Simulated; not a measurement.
# In2Ge4Rb4, a composed functional: a self-consistent calculation at fixed positions

Program: an electronic-structure code (development build), plane waves with its own PAW datasets. The cell is a known structure type with other elements put in, then strained and with its atoms displaced. It was generated, and needn't be a real material.

## Input

Lengths are in Å, energies in eV and positions fractional. Keys for the starting density, mixing and convergence are left out.

```yaml
crystal:
  lattice:
    - [8.112203, -0.245884, 0.10905]
    - [-0.245884, 8.132403, -0.160882]
    - [0.062936, -0.092849, 4.651157]
  atoms:
    - { symbol: In, position: [0.005852, 0.006645, 0.014178] }
    - { symbol: In, position: [0.520584, 0.514351, 0.025063] }
    - { symbol: Ge, position: [0.376509, 0.871225, 0.017036] }
    - { symbol: Ge, position: [0.102265, 0.381411, 0.009318] }
    - { symbol: Ge, position: [0.629183, 0.151827, 0.001926] }
    - { symbol: Ge, position: [0.893728, 0.605897, 0.021409] }
    - { symbol: Rb, position: [0.180524, 0.705604, 0.49345] }
    - { symbol: Rb, position: [0.316899, 0.188552, 0.485155] }
    - { symbol: Rb, position: [0.831635, 0.312828, 0.503787] }
    - { symbol: Rb, position: [0.69275, 0.80616, 0.48126] }
kpoints:
  mp_grid: { grid: [1, 1, 2], shift: [0, 0, 0] }
magnetization:
  spin_polarized: false
scf:
  occupations: { method: fermi_dirac }
hamiltonian:
  pseudopotentials: { kind: paw }
  xc: { exchange: pbe, correlation: pbe, exx: { coeff: 0.411 } }
basis:
  ecutwfc: 420
```

## Result

The hybrid ran on the mesh above. Its free energy and density were then corrected to a 3×3×4 mesh, by adding the change that a PBE run showed between the two meshes.

- Free energy: -41472.1919 eV per cell, -4147.2192 eV per atom (its zero depends on the PAW datasets)
- Valence electrons: 118
- k-points at the start of the run: 2
- Spin: not polarised

Electrons near each atom are the smooth valence density's integral over a sphere (radii in Å: In 1.40, Ge 1.40, Rb 1.40). The spheres may overlap, only waves up to 11 Å⁻¹ are summed, and the values aren't ionic charges.

| Atom | Electrons |
|---|---|
| In 1 | 11.30 |
| In 2 | 11.32 |
| Ge 3 | 12.59 |
| Ge 4 | 12.71 |
| Ge 5 | 12.57 |
| Ge 6 | 12.74 |
| Rb 7 | 7.54 |
| Rb 8 | 7.51 |
| Rb 9 | 7.57 |
| Rb 10 | 7.52 |

Long-wave Fourier components of the smooth valence density, as its integral over the cell times exp(-iG·r), in electrons:

| h k l | d, Å | Re | Im |
|---|---|---|---|
| 0 1 0 | 8.117 | -2.80 | -1.05 |
| 1 0 0 | 8.099 | 3.78 | 1.60 |
| 1 -1 0 | 5.912 | -11.9 | -2.37 |
| 1 1 0 | 5.569 | -5.11 | -5.49 |
| 0 0 1 | 4.647 | 42.0 | -7.55 |
| 0 1 -1 | 4.102 | -4.96 | -2.58 |
| 1 0 1 | 4.075 | 1.10 | 1.71 |
| 0 2 0 | 4.058 | 0.78 | -0.82 |
| 2 0 0 | 4.050 | 9.25 | -1.94 |
| 1 0 -1 | 3.988 | 1.52 | 1.10 |
| 0 1 1 | 3.968 | -1.27 | -0.59 |
| 1 -1 1 | 3.739 | -6.18 | -1.88 |
| 1 -2 0 | 3.718 | -10.6 | -1.33 |
| 2 -1 0 | 3.713 | 10.2 | 2.53 |

This state isn't known to be the ground state.
